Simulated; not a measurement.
# Br4Au4, Hartree-Fock: a self-consistent calculation at fixed positions

Program: an electronic-structure code (development build), plane waves with its own PAW datasets. The cell matches entry 1510610 of the Crystallography Open Database, at 0.994 times its volume per atom.

## Input

Lengths are in Å, energies in eV and positions fractional. Keys for the starting density, mixing and convergence are left out.

```yaml
crystal:
  lattice:
    - [4.287328, 0.0, 0.0]
    - [0.0, 4.287328, 0.0]
    - [0.0, 0.0, 12.121481]
  atoms:
    - { symbol: Br, position: [0.25, 0.25, 0.157] }
    - { symbol: Br, position: [0.25, 0.25, 0.657] }
    - { symbol: Br, position: [0.75, 0.75, 0.343] }
    - { symbol: Br, position: [0.75, 0.75, 0.843] }
    - { symbol: Au, position: [0.0, 0.0, 0.0] }
    - { symbol: Au, position: [0.5, 0.0, 0.5] }
    - { symbol: Au, position: [0.5, 0.5, 0.0] }
    - { symbol: Au, position: [0.0, 0.5, 0.5] }
kpoints:
  mp_grid: { grid: [3, 3, 1], shift: [0, 0, 0] }
magnetization:
  spin_polarized: false
scf:
  occupations: { method: methfessel_paxton, width: 0.0974 }
hamiltonian:
  pseudopotentials: { kind: paw }
  xc: hf
basis:
  ecutwfc: 420
```

## Result

The hybrid ran on the mesh above. Its free energy and density were then corrected to a 4×4×2 mesh, by adding the change that a PBE run showed between the two meshes.

- Free energy: -63050.0424 eV per cell, -7881.2553 eV per atom (its zero depends on the PAW datasets)
- Valence electrons: 104
- k-points at the start of the run: 3
- Spin: not polarised

Electrons near each atom are the smooth valence density's integral over a sphere (radii in Å: Br 1.40, Au 1.40). The spheres may overlap, only waves up to 11 Å⁻¹ are summed, and the values aren't ionic charges.

| Atom | Electrons |
|---|---|
| Br 1 | 6.27 |
| Br 2 | 6.27 |
| Br 3 | 6.27 |
| Br 4 | 6.27 |
| Au 5 | 17.91 |
| Au 6 | 17.91 |
| Au 7 | 17.91 |
| Au 8 | 17.91 |

Long-wave Fourier components of the smooth valence density, as its integral over the cell times exp(-iG·r), in electrons:

| h k l | d, Å | Re | Im |
|---|---|---|---|
| 0 0 2 | 6.061 | 57.8 | 0.00 |
| 0 1 2 | 3.500 | -13.3 | 0.00 |
| 0 1 -2 | 3.500 | 13.3 | 0.00 |
| 1 0 2 | 3.500 | -13.3 | 0.00 |
| 1 0 -2 | 3.500 | 13.3 | 0.00 |
| 1 1 0 | 3.032 | -11.3 | 0.00 |
| 1 -1 0 | 3.032 | 11.3 | 0.00 |
| 0 0 4 | 3.030 | 39.5 | 0.00 |
| 1 1 1 | 2.941 | 46.3 | 0.00 |
| 1 1 -1 | 2.941 | 46.3 | 0.00 |
| 1 -1 1 | 2.941 | 46.3 | 0.00 |
| 1 -1 -1 | 2.941 | 46.3 | 0.00 |
| 1 1 2 | 2.711 | 3.55 | 0.00 |
| 1 1 -2 | 2.711 | 3.55 | 0.00 |

This state isn't known to be the ground state.
